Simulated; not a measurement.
# Hg4Au4Eu4, PBE: a self-consistent calculation at fixed positions

Program: an electronic-structure code (development build), plane waves with its own PAW datasets. The cell is a known structure type with other elements put in, then strained and with its atoms displaced. It was generated, and needn't be a real material.

## Input

Lengths are in Å, energies in eV and positions fractional. Keys for the starting density, mixing and convergence are left out.

```yaml
crystal:
  lattice:
    - [7.582074, -0.050222, 0.000786]
    - [-0.029965, 4.549495, 0.020878]
    - [0.000915, 0.040709, 8.934141]
  atoms:
    - { symbol: Hg, position: [0.149074, 0.264312, 0.065178] }
    - { symbol: Hg, position: [0.355487, 0.740871, 0.554413] }
    - { symbol: Hg, position: [0.636182, 0.260571, 0.445847] }
    - { symbol: Hg, position: [0.845227, 0.737819, 0.921866] }
    - { symbol: Au, position: [0.25754, 0.236622, 0.364418] }
    - { symbol: Au, position: [0.227111, 0.768823, 0.873193] }
    - { symbol: Au, position: [0.767523, 0.246046, 0.140205] }
    - { symbol: Au, position: [0.732207, 0.751915, 0.633815] }
    - { symbol: Eu, position: [0.029708, 0.289083, 0.674902] }
    - { symbol: Eu, position: [0.462709, 0.75686, 0.185484] }
    - { symbol: Eu, position: [0.55485, 0.272148, 0.810347] }
    - { symbol: Eu, position: [0.966826, 0.738572, 0.319893] }
kpoints:
  mp_grid: { grid: [3, 4, 2], shift: [0.0, 0.0, 0.0] }
magnetization:
  spin_polarized: false
scf:
  occupations: { method: fermi_dirac }
  lower_state_search: "off"
hamiltonian:
  pseudopotentials: { kind: paw }
  xc: pbe
basis:
  ecutwfc: 420
```

## Result

- Free energy: -142897.5137 eV per cell, -11908.1261 eV per atom (its zero depends on the PAW datasets)
- Energy extrapolated to zero smearing: -142895.7118 eV per cell
- Valence electrons: 224
- k-points at the start of the run: 14
- Spin: not polarised

Electrons near each atom are the smooth valence density's integral over a sphere (radii in Å: Hg 1.40, Au 1.40, Eu 1.40). The spheres may overlap, only waves up to 11 Å⁻¹ are summed, and the values aren't ionic charges.

| Atom | Electrons |
|---|---|
| Hg 1 | 18.60 |
| Hg 2 | 18.59 |
| Hg 3 | 18.61 |
| Hg 4 | 18.62 |
| Au 5 | 17.86 |
| Au 6 | 17.80 |
| Au 7 | 17.81 |
| Au 8 | 17.90 |
| Eu 9 | 14.68 |
| Eu 10 | 14.67 |
| Eu 11 | 14.69 |
| Eu 12 | 14.68 |

Long-wave Fourier components of the smooth valence density, as its integral over the cell times exp(-iG·r), in electrons:

| h k l | d, Å | Re | Im |
|---|---|---|---|
| 0 0 1 | 8.934 | -3.24 | 0.20 |
| 1 0 0 | 7.582 | 0.25 | 1.68 |
| 1 0 1 | 5.781 | 15.0 | 0.09 |
| 1 0 -1 | 5.780 | 27.2 | -0.64 |
| 0 1 0 | 4.549 | -6.27 | 0.43 |
| 0 0 2 | 4.467 | 4.25 | 0.83 |
| 0 1 1 | 4.069 | -22.1 | -2.97 |
| 0 1 -1 | 4.039 | 24.6 | 4.35 |
| 1 -1 0 | 3.924 | -3.35 | -2.11 |
| 1 1 0 | 3.878 | -1.94 | -3.06 |
| 1 0 2 | 3.849 | 11.5 | -3.26 |
| 1 0 -2 | 3.848 | -16.1 | -6.75 |
| 2 0 0 | 3.791 | -29.6 | -5.01 |
| 1 -1 -1 | 3.603 | -1.21 | -0.38 |

This state isn't known to be the ground state.
